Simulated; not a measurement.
# Sr2MoMgO6, a composed functional: a self-consistent calculation at fixed positions

Program: an electronic-structure code (development build), plane waves with its own PAW datasets. The cell is strained, with displaced atoms. It was generated, and needn't be a real material.

## Input

Lengths are in Å, energies in eV and positions fractional. Keys for the starting density, mixing and convergence are left out.

```yaml
crystal:
  lattice:
    - [0.087527, 5.544536, 0.041824]
    - [5.543322, 0.088959, 0.04048]
    - [2.787288, 2.785485, -3.853838]
  atoms:
    - { symbol: Sr, position: [0.253635, 0.747744, 0.499911] }
    - { symbol: Sr, position: [0.760555, 0.25145, 0.490302] }
    - { symbol: Mo, position: [0.003505, 0.99226, 0.00153] }
    - { symbol: Mg, position: [0.498185, 0.495849, 0.987639] }
    - { symbol: O, position: [0.222505, 0.254018, 0.507392] }
    - { symbol: O, position: [0.783928, 0.748259, 0.511046] }
    - { symbol: O, position: [0.218148, 0.274186, 0.017489] }
    - { symbol: O, position: [0.783758, 0.74968, 0.989494] }
    - { symbol: O, position: [0.255736, 0.77275, 0.031485] }
    - { symbol: O, position: [0.723759, 0.229976, 0.985258] }
kpoints:
  mp_grid: { grid: [2, 2, 3], shift: [0, 0, 0] }
magnetization:
  spin_polarized: false
scf:
  occupations: { method: gaussian, width: 0.039 }
hamiltonian:
  pseudopotentials: { kind: paw }
  xc: { exchange: pbesol, correlation: pbesol, exx: { coeff: 0.323 } }
basis:
  ecutwfc: 420
```

## Result

The hybrid ran on the mesh above. Its free energy and density were then corrected to a 4×4×5 mesh, by adding the change that a PBEsol run showed between the two meshes.

- Free energy: -17256.7901 eV per cell, -1725.6790 eV per atom (its zero depends on the PAW datasets)
- Valence electrons: 80
- k-points at the start of the run: 8
- Spin: not polarised

Electrons near each atom are the smooth valence density's integral over a sphere (radii in Å: Sr 1.40, Mo 1.40, Mg 1.40, O 0.95). The spheres may overlap, only waves up to 11 Å⁻¹ are summed, and the values aren't ionic charges.

| Atom | Electrons |
|---|---|
| Sr 1 | 8.06 |
| Sr 2 | 8.06 |
| Mo 3 | 13.50 |
| Mg 4 | 10.48 |
| O 5 | 5.76 |
| O 6 | 5.78 |
| O 7 | 5.76 |
| O 8 | 5.76 |
| O 9 | 5.81 |
| O 10 | 5.76 |

Long-wave Fourier components of the smooth valence density, as its integral over the cell times exp(-iG·r), in electrons:

| h k l | d, Å | Re | Im |
|---|---|---|---|
| 1 0 0 | 4.548 | 5.37 | -0.42 |
| 0 1 0 | 4.545 | 2.09 | 0.20 |
| 0 1 1 | 4.485 | 2.84 | -0.66 |
| 1 0 1 | 4.483 | -1.64 | -0.96 |
| 1 1 1 | 3.982 | 14.5 | 1.48 |
| 0 0 1 | 3.894 | 15.2 | 0.00 |
| 1 -1 0 | 3.858 | 14.7 | -0.40 |
| 1 1 0 | 2.814 | 13.6 | 1.53 |
| 2 0 1 | 2.771 | 13.7 | -1.32 |
| 0 2 1 | 2.770 | 14.5 | 3.20 |
| 1 1 2 | 2.755 | 12.3 | 3.51 |
| 1 -1 -1 | 2.742 | 12.9 | -2.41 |
| 1 -1 1 | 2.740 | 13.3 | 0.58 |
| 2 1 1 | 2.404 | -3.45 | -1.10 |

This state isn't known to be the ground state.
